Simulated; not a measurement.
# Bi4Th2, PBE: a self-consistent calculation at fixed positions

Program: an electronic-structure code (development build), plane waves with its own PAW datasets. The cell matches entry 9008341 of the Crystallography Open Database, at 0.979 times its volume per atom.

## Input

Lengths are in Å, energies in eV and positions fractional. Keys for the starting density, mixing and convergence are left out.

```yaml
crystal:
  lattice:
    - [4.46050783, 0.0, 0.0]
    - [0.0, 4.46050783, 0.0]
    - [0.0, 0.0, 9.2328143]
  atoms:
    - { symbol: Bi, position: [0.0, 0.0, 0.0] }
    - { symbol: Bi, position: [0.5, 0.5, 0.0] }
    - { symbol: Bi, position: [0.5, 0.0, 0.63] }
    - { symbol: Bi, position: [0.0, 0.5, 0.37] }
    - { symbol: Th, position: [0.5, 0.0, 0.28] }
    - { symbol: Th, position: [0.0, 0.5, 0.72] }
kpoints:
  mp_grid: { grid: [4, 4, 2], shift: [0.0, 0.0, 0.5] }
magnetization:
  spin_polarized: false
scf:
  occupations: { method: fermi_dirac }
  lower_state_search: "off"
hamiltonian:
  pseudopotentials: { kind: paw }
  xc: pbe
basis:
  ecutwfc: 420
```

## Result

- Free energy: -76056.6442 eV per cell, -12676.1074 eV per atom (its zero depends on the PAW datasets)
- Energy extrapolated to zero smearing: -76056.5876 eV per cell
- Valence electrons: 84
- k-points at the start of the run: 6
- Spin: not polarised

Electrons near each atom are the smooth valence density's integral over a sphere (radii in Å: Bi 1.40, Th 1.40). The spheres may overlap, only waves up to 11 Å⁻¹ are summed, and the values aren't ionic charges.

| Atom | Electrons |
|---|---|
| Bi 1 | 12.95 |
| Bi 2 | 12.95 |
| Bi 3 | 13.04 |
| Bi 4 | 13.04 |
| Th 5 | 8.53 |
| Th 6 | 8.53 |

Long-wave Fourier components of the smooth valence density, as its integral over the cell times exp(-iG·r), in electrons:

| h k l | d, Å | Re | Im |
|---|---|---|---|
| 0 0 1 | 9.233 | 4.75 | 0.00 |
| 0 0 2 | 4.616 | 7.62 | 0.00 |
| 0 1 1 | 4.016 | 0.00 | 3.10 |
| 0 1 -1 | 4.016 | 0.00 | -3.10 |
| 1 0 1 | 4.016 | 0.00 | -3.10 |
| 1 0 -1 | 4.016 | 0.00 | 3.10 |
| 0 1 2 | 3.208 | 0.00 | -13.8 |
| 0 1 -2 | 3.208 | 0.00 | 13.8 |
| 1 0 2 | 3.208 | 0.00 | 13.8 |
| 1 0 -2 | 3.208 | 0.00 | -13.8 |
| 1 1 0 | 3.154 | -8.28 | 0.00 |
| 1 -1 0 | 3.154 | -8.28 | 0.00 |
| 0 0 3 | 3.078 | 32.8 | 0.00 |
| 1 1 1 | 2.985 | 27.9 | 0.00 |

This state isn't known to be the ground state.
